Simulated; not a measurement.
# Nb2Zr2B2, r2SCAN: a self-consistent calculation at fixed positions

Program: an electronic-structure code (development build), plane waves with its own PAW datasets. The cell is a known structure type with other elements put in, at an estimated volume. It was generated, and needn't be a real material.

## Input

Lengths are in Å, energies in eV and positions fractional. Keys for the starting density, mixing and convergence are left out.

```yaml
crystal:
  lattice:
    - [3.47919311, 0.0, 0.0]
    - [0.0, 3.47919311, 0.0]
    - [0.0, 0.0, 6.79078209]
  atoms:
    - { symbol: Nb, position: [0.0, 0.0, 0.0] }
    - { symbol: Nb, position: [0.5, 0.5, 0.0] }
    - { symbol: Zr, position: [0.5, 0.0, 0.64] }
    - { symbol: Zr, position: [0.0, 0.5, 0.36] }
    - { symbol: B, position: [0.5, 0.0, 0.255] }
    - { symbol: B, position: [0.0, 0.5, 0.745] }
kpoints:
  mp_grid: { grid: [5, 5, 3], shift: [0.0, 0.0, 0.0] }
magnetization:
  spin_polarized: false
scf:
  occupations: { method: fermi_dirac }
  lower_state_search: "off"
hamiltonian:
  pseudopotentials: { kind: paw }
  xc: r2scan
basis:
  ecutwfc: 500
```

## Result

- Free energy: -17831.6864 eV per cell, -2971.9477 eV per atom (its zero depends on the PAW datasets)
- Energy extrapolated to zero smearing: -17831.6252 eV per cell
- Valence electrons: 56
- k-points at the start of the run: 12
- Spin: not polarised

Electrons near each atom are the smooth valence density's integral over a sphere (radii in Å: Nb 1.40, Zr 1.40, B 1.15). The spheres may overlap, only waves up to 11 Å⁻¹ are summed, and the values aren't ionic charges.

| Atom | Electrons |
|---|---|
| Nb 1 | 12.23 |
| Nb 2 | 12.23 |
| Zr 3 | 10.21 |
| Zr 4 | 10.21 |
| B 5 | 2.93 |
| B 6 | 2.93 |

Long-wave Fourier components of the smooth valence density, as its integral over the cell times exp(-iG·r), in electrons:

| h k l | d, Å | Re | Im |
|---|---|---|---|
| 0 0 1 | 6.791 | 9.36 | 0.00 |
| 0 0 2 | 3.395 | 9.67 | 0.00 |
| 0 1 1 | 3.096 | 0.00 | 6.48 |
| 0 1 -1 | 3.096 | 0.00 | -6.48 |
| 1 0 1 | 3.096 | 0.00 | -6.48 |
| 1 0 -1 | 3.096 | 0.00 | 6.48 |
| 1 1 0 | 2.460 | -0.39 | 0.00 |
| 1 -1 0 | 2.460 | -0.39 | 0.00 |
| 0 1 2 | 2.430 | 0.00 | -8.52 |
| 0 1 -2 | 2.430 | 0.00 | 8.52 |
| 1 0 2 | 2.430 | 0.00 | 8.52 |
| 1 0 -2 | 2.430 | 0.00 | -8.52 |
| 1 1 1 | 2.313 | 14.8 | 0.00 |
| 1 1 -1 | 2.313 | 14.8 | 0.00 |

This state isn't known to be the ground state.
